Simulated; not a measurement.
# IrSi3La, a composed functional: a self-consistent calculation at fixed positions

Program: an electronic-structure code (development build), plane waves with its own PAW datasets. The cell is strained, with displaced atoms. It was generated, and needn't be a real material.

## Input

Lengths are in Å, energies in eV and positions fractional. Keys for the starting density, mixing and convergence are left out.

```yaml
crystal:
  lattice:
    - [0.00781, 4.361613, -0.037424]
    - [4.291464, 0.00781, 0.103648]
    - [2.030571, 2.227703, -4.740742]
  atoms:
    - { symbol: Ir, position: [0.001672, 0.00546, 0.996487], spin: 1.0 }
    - { symbol: Si, position: [0.724575, 0.771352, 0.48746] }
    - { symbol: Si, position: [0.637494, 0.100535, 0.771349] }
    - { symbol: Si, position: [0.089816, 0.611154, 0.799165] }
    - { symbol: La, position: [0.356399, 0.336404, 0.309204] }
kpoints:
  mp_grid: { grid: [3, 3, 2], shift: [0, 0, 0] }
magnetization:
  spin_polarized: true
scf:
  occupations: { method: gaussian, width: 0.082 }
hamiltonian:
  pseudopotentials: { kind: paw }
  xc:
    exchange: pbe
    correlation: pbe
    exx: { coeff: 0.267, omega: 0.135 }
basis:
  ecutwfc: 420
```

## Result

The hybrid ran on the mesh above. Its free energy and density were then corrected to a 5×5×4 mesh, by adding the change that a PBE run showed between the two meshes.

- Free energy: -20105.3758 eV per cell, -4021.0752 eV per atom (its zero depends on the PAW datasets)
- Valence electrons: 40
- k-points at the start of the run: 10
- Spin: collinear
- Total spin moment of the cell: about 0.1 μB

Electrons near each atom are the smooth valence density's integral over a sphere (radii in Å: Ir 1.40, Si 1.40, La 1.40). The spheres may overlap, only waves up to 11 Å⁻¹ are summed, and the values aren't ionic charges. The spin moments are the program's own, from other spheres that don't overlap.

| Atom | Electrons | Spin moment, μB |
|---|---|---|
| Ir 1 | 16.47 | 0.01 |
| Si 2 | 3.65 | 0.01 |
| Si 3 | 3.63 | 0.00 |
| Si 4 | 3.72 | 0.01 |
| La 5 | 8.22 | 0.01 |

Long-wave Fourier components of the smooth valence density, as its integral over the cell times exp(-iG·r), in electrons:

| h k l | d, Å | Re | Im |
|---|---|---|---|
| 0 0 1 | 4.769 | 9.71 | -1.78 |
| 1 0 1 | 3.993 | 9.89 | 3.57 |
| 0 1 0 | 3.984 | 9.82 | -3.46 |
| 1 0 0 | 3.940 | 8.89 | -2.40 |
| 0 1 1 | 3.841 | 8.41 | 2.85 |
| 1 1 1 | 3.064 | 13.1 | -0.09 |
| 1 -1 0 | 3.051 | 13.0 | 0.20 |
| 1 -1 1 | 2.627 | 6.15 | -3.77 |
| 0 1 -1 | 2.616 | 11.3 | -1.65 |
| 1 1 0 | 2.605 | 6.56 | 3.63 |
| 1 0 2 | 2.591 | 11.2 | 1.42 |
| 1 1 2 | 2.552 | 6.36 | -3.76 |
| 1 0 -1 | 2.548 | 11.2 | -1.80 |
| 1 -1 -1 | 2.517 | 6.78 | 3.47 |

This state isn't known to be the ground state.
